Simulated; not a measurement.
# FeF5PRb2K, a composed functional: a self-consistent calculation at fixed positions

Program: an electronic-structure code (development build), plane waves with its own PAW datasets. The cell is a crystal's, with a point defect. It was generated, and needn't be a real material.

## Input

Lengths are in Å, energies in eV and positions fractional. Keys for the starting density, mixing and convergence are left out.

```yaml
crystal:
  lattice:
    - [0.090847, 4.189083, 4.357682]
    - [4.163909, -0.029737, 4.478265]
    - [4.140132, 4.285889, -0.005959]
  atoms:
    - { symbol: Fe, position: [0.00058, 0.002226, 0.001476] }
    - { symbol: F, position: [0.772258, 0.228533, 0.226115] }
    - { symbol: P, position: [0.227329, 0.767531, 0.226488] }
    - { symbol: F, position: [0.226453, 0.773255, 0.778837] }
    - { symbol: F, position: [0.774943, 0.237521, 0.760796] }
    - { symbol: F, position: [0.235253, 0.223898, 0.766085] }
    - { symbol: F, position: [0.777513, 0.768293, 0.232945] }
    - { symbol: Rb, position: [0.253951, 0.24385, 0.249869] }
    - { symbol: Rb, position: [0.744155, 0.752872, 0.751533] }
    - { symbol: K, position: [0.498801, 0.5017, 0.502932] }
kpoints:
  mp_grid: { grid: [2, 2, 2], shift: [0, 0, 0] }
magnetization:
  spin_polarized: false
scf:
  occupations: { method: fermi_dirac }
hamiltonian:
  pseudopotentials: { kind: paw }
  xc:
    exchange: hjs_pbesol
    correlation: pbesol
    exx: { coeff: 0.338, omega: 0.162 }
total_charge: -2
basis:
  ecutwfc: 420
```

## Result

The hybrid ran on the mesh above. Its free energy and density were then corrected to a 4×4×4 mesh, by adding the change that a PBEsol run showed between the two meshes.

- Free energy: -17215.4301 eV per cell, -1721.5430 eV per atom (its zero depends on the PAW datasets)
- Valence electrons: 85
- k-points at the start of the run: 8
- Spin: not polarised

Electrons near each atom are the smooth valence density's integral over a sphere (radii in Å: Fe 1.40, F 0.96, P 1.39, Rb 1.40, K 1.40). The spheres may overlap, only waves up to 11 Å⁻¹ are summed, and the values aren't ionic charges.

| Atom | Electrons |
|---|---|
| Fe 1 | 17.12 |
| F 2 | 6.83 |
| P 3 | 5.41 |
| F 4 | 6.83 |
| F 5 | 6.80 |
| F 6 | 6.78 |
| F 7 | 6.78 |
| Rb 8 | 7.58 |
| Rb 9 | 7.58 |
| K 10 | 8.37 |

Long-wave Fourier components of the smooth valence density, as its integral over the cell times exp(-iG·r), in electrons:

| h k l | d, Å | Re | Im |
|---|---|---|---|
| 0 1 0 | 4.974 | 11.8 | -2.81 |
| 0 0 1 | 4.941 | 11.4 | 2.62 |
| 1 1 1 | 4.936 | 12.7 | 2.44 |
| 1 0 0 | 4.795 | 11.5 | 2.45 |
| 1 1 0 | 4.418 | 18.4 | -0.69 |
| 1 0 1 | 4.251 | 23.8 | -0.37 |
| 0 1 1 | 4.105 | 18.2 | 0.22 |
| 0 1 -1 | 3.109 | 18.3 | -0.21 |
| 1 2 1 | 3.049 | 11.2 | -0.62 |
| 2 1 1 | 3.019 | 18.3 | 1.10 |
| 1 1 2 | 2.978 | 18.0 | 0.16 |
| 1 0 -1 | 2.967 | 10.9 | 0.02 |
| 1 -1 0 | 2.929 | 17.6 | 0.07 |
| 1 2 0 | 2.675 | 3.45 | -4.24 |

This state isn't known to be the ground state.
